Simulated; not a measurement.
# Rh6Pa2, PBE: a self-consistent calculation at fixed positions

Program: an electronic-structure code (development build), plane waves with its own PAW datasets. The cell is strained, with displaced atoms. It was generated, and needn't be a real material.

## Input

Lengths are in Å, energies in eV and positions fractional. Keys for the starting density, mixing and convergence are left out.

```yaml
crystal:
  lattice:
    - [7.87716, 0.071507, 0.060983]
    - [0.035754, 3.986564, -0.021429]
    - [0.030491, -0.021429, 3.949641]
  atoms:
    - { symbol: Rh, position: [0.004508, 0.485809, 0.500661] }
    - { symbol: Rh, position: [0.503893, 0.507463, 0.524142] }
    - { symbol: Rh, position: [0.247524, 0.989674, 0.500359] }
    - { symbol: Rh, position: [0.757901, 0.989269, 0.502768] }
    - { symbol: Rh, position: [0.244269, 0.491933, 0.015563] }
    - { symbol: Rh, position: [0.75533, 0.493581, 0.016115] }
    - { symbol: Pa, position: [0.998973, 0.998385, 0.991515] }
    - { symbol: Pa, position: [0.49976, 0.003885, 0.001528] }
kpoints:
  mp_grid: { grid: [3, 5, 5], shift: [0.0, 0.0, 0.0] }
magnetization:
  spin_polarized: false
scf:
  occupations: { method: methfessel_paxton, width: 0.0318 }
  lower_state_search: "off"
hamiltonian:
  pseudopotentials: { kind: paw }
  xc: pbe
basis:
  ecutwfc: 420
```

## Result

- Free energy: -65719.3438 eV per cell, -8214.9180 eV per atom (its zero depends on the PAW datasets)
- Energy extrapolated to zero smearing: -65719.3436 eV per cell
- Valence electrons: 128
- k-points at the start of the run: 38
- Spin: not polarised

Electrons near each atom are the smooth valence density's integral over a sphere (radii in Å: Rh 1.40, Pa 1.40). The spheres may overlap, only waves up to 11 Å⁻¹ are summed, and the values aren't ionic charges.

| Atom | Electrons |
|---|---|
| Rh 1 | 16.60 |
| Rh 2 | 16.53 |
| Rh 3 | 16.58 |
| Rh 4 | 16.58 |
| Rh 5 | 16.57 |
| Rh 6 | 16.57 |
| Pa 7 | 10.16 |
| Pa 8 | 10.05 |

Long-wave Fourier components of the smooth valence density, as its integral over the cell times exp(-iG·r), in electrons:

| h k l | d, Å | Re | Im |
|---|---|---|---|
| 1 0 0 | 7.875 | 2.14 | -0.02 |
| 0 1 0 | 3.986 | -11.6 | -0.12 |
| 0 0 1 | 3.949 | -11.7 | 0.02 |
| 2 0 0 | 3.938 | -11.6 | -0.43 |
| 1 1 0 | 3.583 | -0.19 | -1.39 |
| 1 0 1 | 3.552 | -0.26 | -1.39 |
| 1 -1 0 | 3.531 | 0.21 | 1.48 |
| 1 0 -1 | 3.508 | 0.11 | 1.56 |
| 2 1 0 | 2.827 | -12.0 | 0.98 |
| 0 1 -1 | 2.821 | -11.8 | -2.72 |
| 2 0 1 | 2.810 | -11.7 | 3.96 |
| 0 1 1 | 2.790 | -12.1 | -1.07 |
| 2 -1 0 | 2.776 | -11.8 | 2.74 |
| 2 0 -1 | 2.767 | -11.8 | -3.14 |

This state isn't known to be the ground state.
